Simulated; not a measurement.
# V2Pr3N3B2, r2SCAN +U: a self-consistent calculation at fixed positions

Program: an electronic-structure code (development build), plane waves with its own PAW datasets. The cell is a known structure type with other elements put in, at an estimated volume. It was generated, and needn't be a real material.

## Input

Lengths are in Å, energies in eV and positions fractional. Keys for the starting density, mixing and convergence are left out.

```yaml
crystal:
  lattice:
    - [0.0, 3.70795588, 0.0]
    - [3.70795588, 0.0, 0.0]
    - [1.85397794, 1.85397794, -10.27392218]
  atoms:
    - { symbol: V, position: [0.25, 0.75, 0.5] }
    - { symbol: V, position: [0.75, 0.25, 0.5] }
    - { symbol: Pr, position: [0.628, 0.628, 0.744] }
    - { symbol: Pr, position: [0.372, 0.372, 0.256] }
    - { symbol: "N", position: [0.133, 0.133, 0.734] }
    - { symbol: "N", position: [0.867, 0.867, 0.266] }
    - { symbol: "N", position: [0.5, 0.5, 0.0] }
    - { symbol: Pr, position: [0.0, 0.0, 0.0] }
    - { symbol: B, position: [0.221, 0.221, 0.558] }
    - { symbol: B, position: [0.779, 0.779, 0.442] }
kpoints:
  mp_grid: { grid: [5, 5, 2], shift: [0.0, 0.0, 0.0] }
magnetization:
  spin_polarized: false
scf:
  occupations: { method: fermi_dirac, width: 0.0393 }
hamiltonian:
  pseudopotentials: { kind: paw }
  xc: r2scan
  hubbard:
    projectors: all-electron-ortho-atomic
    sites:
      - { species: Pr, l: f, u_eff: 4.66 }
      - { species: V, l: d, u_eff: 2.06 }
basis:
  ecutwfc: 500
```

## Result

- Free energy: -28139.2248 eV per cell, -2813.9225 eV per atom (its zero depends on the PAW datasets)
- Energy extrapolated to zero smearing: -28139.2154 eV per cell
- Valence electrons: 86
- k-points at the start of the run: 18
- Spin: not polarised

Electrons near each atom are the smooth valence density's integral over a sphere (radii in Å: V 1.40, Pr 1.40, N 1.02, B 1.15). The spheres may overlap, only waves up to 11 Å⁻¹ are summed, and the values aren't ionic charges.

| Atom | Electrons |
|---|---|
| V 1 | 13.41 |
| V 2 | 13.41 |
| Pr 3 | 10.43 |
| Pr 4 | 10.43 |
| N 5 | 4.76 |
| N 6 | 4.76 |
| N 7 | 4.75 |
| Pr 8 | 10.36 |
| B 9 | 3.69 |
| B 10 | 3.69 |

Eigenvalues of the Hubbard occupation matrices (for one spin):

- V 1 3d: 0.15 0.44 0.44 0.44 0.48
- V 2 3d: 0.15 0.44 0.44 0.44 0.48
- Pr 3 4f: 0.01 0.01 0.01 0.02 0.03 0.03 0.98
- Pr 4 4f: 0.01 0.01 0.01 0.02 0.03 0.03 0.98
- Pr 8 4f: 0.01 0.01 0.01 0.02 0.03 0.03 0.99

Long-wave Fourier components of the smooth valence density, as its integral over the cell times exp(-iG·r), in electrons:

| h k l | d, Å | Re | Im |
|---|---|---|---|
| 0 0 1 | 10.274 | -15.3 | 0.00 |
| 0 0 2 | 5.137 | 12.2 | 0.00 |
| 0 1 0 | 3.649 | -0.83 | 0.00 |
| 0 1 1 | 3.649 | -0.83 | 0.00 |
| 1 0 0 | 3.649 | -0.83 | 0.00 |
| 1 0 1 | 3.649 | -0.83 | 0.00 |
| 0 0 3 | 3.425 | -6.26 | 0.00 |
| 0 1 2 | 3.261 | 4.19 | 0.00 |
| 0 1 -1 | 3.261 | 4.19 | 0.00 |
| 1 0 2 | 3.261 | 4.19 | 0.00 |
| 1 0 -1 | 3.261 | 4.19 | 0.00 |
| 0 1 3 | 2.753 | 6.54 | 0.00 |
| 0 1 -2 | 2.753 | 6.53 | 0.00 |
| 1 0 3 | 2.753 | 6.54 | 0.00 |

This state isn't known to be the ground state.
